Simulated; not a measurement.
# Bi2Na6, r2SCAN: a self-consistent calculation at fixed positions

Program: an electronic-structure code (development build), plane waves with its own PAW datasets. The cell is strained, with displaced atoms. It was generated, and needn't be a real material.

## Input

Lengths are in Å, energies in eV and positions fractional. Keys for the starting density, mixing and convergence are left out.

```yaml
crystal:
  lattice:
    - [5.436472, -0.097073, -0.064854]
    - [-2.802304, 4.857801, 0.006542]
    - [-0.114935, -0.052971, 10.066499]
  atoms:
    - { symbol: Bi, position: [0.335757, 0.626094, 0.243358] }
    - { symbol: Bi, position: [0.704339, 0.358721, 0.758142] }
    - { symbol: Na, position: [0.002884, 0.020449, 0.276722] }
    - { symbol: Na, position: [0.018178, 0.018752, 0.725828] }
    - { symbol: Na, position: [0.296874, 0.659648, 0.585686] }
    - { symbol: Na, position: [0.661433, 0.347498, 0.100885] }
    - { symbol: Na, position: [0.375979, 0.682272, 0.929763] }
    - { symbol: Na, position: [0.690325, 0.369429, 0.431474] }
kpoints:
  mp_grid: { grid: [4, 4, 2], shift: [0.5, 0.5, 0.5] }
magnetization:
  spin_polarized: false
scf:
  occupations: { method: fermi_dirac }
  lower_state_search: "off"
hamiltonian:
  pseudopotentials: { kind: paw }
  xc: r2scan
basis:
  ecutwfc: 500
```

## Result

- Free energy: -33757.5373 eV per cell, -4219.6922 eV per atom (its zero depends on the PAW datasets)
- Energy extrapolated to zero smearing: -33757.5368 eV per cell
- Valence electrons: 84
- k-points at the start of the run: 16
- Spin: not polarised

Electrons near each atom are the smooth valence density's integral over a sphere (radii in Å: Bi 1.40, Na 1.40). The spheres may overlap, only waves up to 11 Å⁻¹ are summed, and the values aren't ionic charges.

| Atom | Electrons |
|---|---|
| Bi 1 | 12.94 |
| Bi 2 | 12.92 |
| Na 3 | 8.27 |
| Na 4 | 8.25 |
| Na 5 | 8.21 |
| Na 6 | 8.20 |
| Na 7 | 8.19 |
| Na 8 | 8.21 |

Long-wave Fourier components of the smooth valence density, as the integral over the cell of the density times exp(-iG·r), in electrons:

| h k l | d, Å | Re | Im |
|---|---|---|---|
| 0 0 1 | 10.064 | -1.91 | -0.57 |
| 0 0 2 | 5.032 | -22.6 | -1.92 |
| 0 1 0 | 4.807 | -17.3 | -1.07 |
| 1 -1 0 | 4.803 | -8.16 | 1.60 |
| 1 0 0 | 4.660 | -8.39 | 1.06 |
| 1 -1 -1 | 4.361 | -7.98 | 5.81 |
| 0 1 -1 | 4.357 | -5.31 | -1.15 |
| 0 1 1 | 4.319 | 2.90 | 3.09 |
| 1 -1 1 | 4.309 | 7.12 | -1.99 |
| 1 0 -1 | 4.270 | 0.05 | -2.11 |
| 1 0 1 | 4.187 | -12.5 | 2.99 |
| 1 -1 -2 | 3.501 | -11.9 | -3.77 |
| 0 1 -2 | 3.495 | -9.01 | 2.54 |
| 1 0 -2 | 3.464 | -9.88 | -0.17 |

This state isn't known to be the ground state.
